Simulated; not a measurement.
# Rb2Pd2, a composed functional: a self-consistent calculation at fixed positions

Program: an electronic-structure code (development build), plane waves with its own PAW datasets. The cell is a known structure type with other elements put in, at an estimated volume. It was generated, and needn't be a real material.

## Input

Lengths are in Å, energies in eV and positions fractional. Keys for the starting density, mixing and convergence are left out.

```yaml
crystal:
  lattice:
    - [4.912944, 0.0, 0.0]
    - [0.0, 4.912944, 0.0]
    - [0.0, 0.0, 4.233043]
  atoms:
    - { symbol: Rb, position: [0.0, 0.0, 0.0] }
    - { symbol: Pd, position: [0.0, 0.5, 0.5] }
    - { symbol: Pd, position: [0.5, 0.0, 0.5] }
    - { symbol: Rb, position: [0.5, 0.5, 0.0] }
kpoints:
  mp_grid: { grid: [4, 4, 4], shift: [0.5, 0.5, 0.0] }
magnetization:
  spin_polarized: false
scf:
  occupations: { method: methfessel_paxton, width: 0.013 }
  lower_state_search: "off"
hamiltonian:
  pseudopotentials: { kind: paw }
  xc: { exchange: { slater: 0.14, b88: 0.86 }, correlation: pbe }
basis:
  ecutwfc: 420
```

## Result

- Free energy: -20441.3169 eV per cell, -5110.3292 eV per atom (its zero depends on the PAW datasets)
- Energy extrapolated to zero smearing: -20441.3167 eV per cell
- Valence electrons: 54
- k-points at the start of the run: 9
- Spin: not polarised

Electrons near each atom are the smooth valence density's integral over a sphere (radii in Å: Rb 1.40, Pd 1.40). The spheres may overlap, only waves up to 11 Å⁻¹ are summed, and the values aren't ionic charges.

| Atom | Electrons |
|---|---|
| Rb 1 | 7.54 |
| Pd 2 | 17.11 |
| Pd 3 | 17.11 |
| Rb 4 | 7.54 |

Long-wave Fourier components of the smooth valence density, as its integral over the cell times exp(-iG·r), in electrons:

| h k l | d, Å | Re | Im |
|---|---|---|---|
| 0 0 1 | 4.233 | -17.2 | 0.00 |
| 1 1 0 | 3.474 | -16.1 | 0.00 |
| 1 -1 0 | 3.474 | -16.1 | 0.00 |
| 1 1 1 | 2.685 | 28.3 | 0.00 |
| 1 1 -1 | 2.685 | 28.3 | 0.00 |
| 1 -1 1 | 2.685 | 28.3 | 0.00 |
| 1 -1 -1 | 2.685 | 28.3 | 0.00 |
| 0 2 0 | 2.457 | 25.5 | 0.00 |
| 2 0 0 | 2.457 | 25.5 | 0.00 |
| 0 2 1 | 2.125 | -11.9 | 0.00 |
| 0 2 -1 | 2.125 | -11.9 | 0.00 |
| 2 0 1 | 2.125 | -11.9 | 0.00 |
| 2 0 -1 | 2.125 | -11.9 | 0.00 |
| 0 0 2 | 2.116 | 20.3 | 0.00 |

This state isn't known to be the ground state.
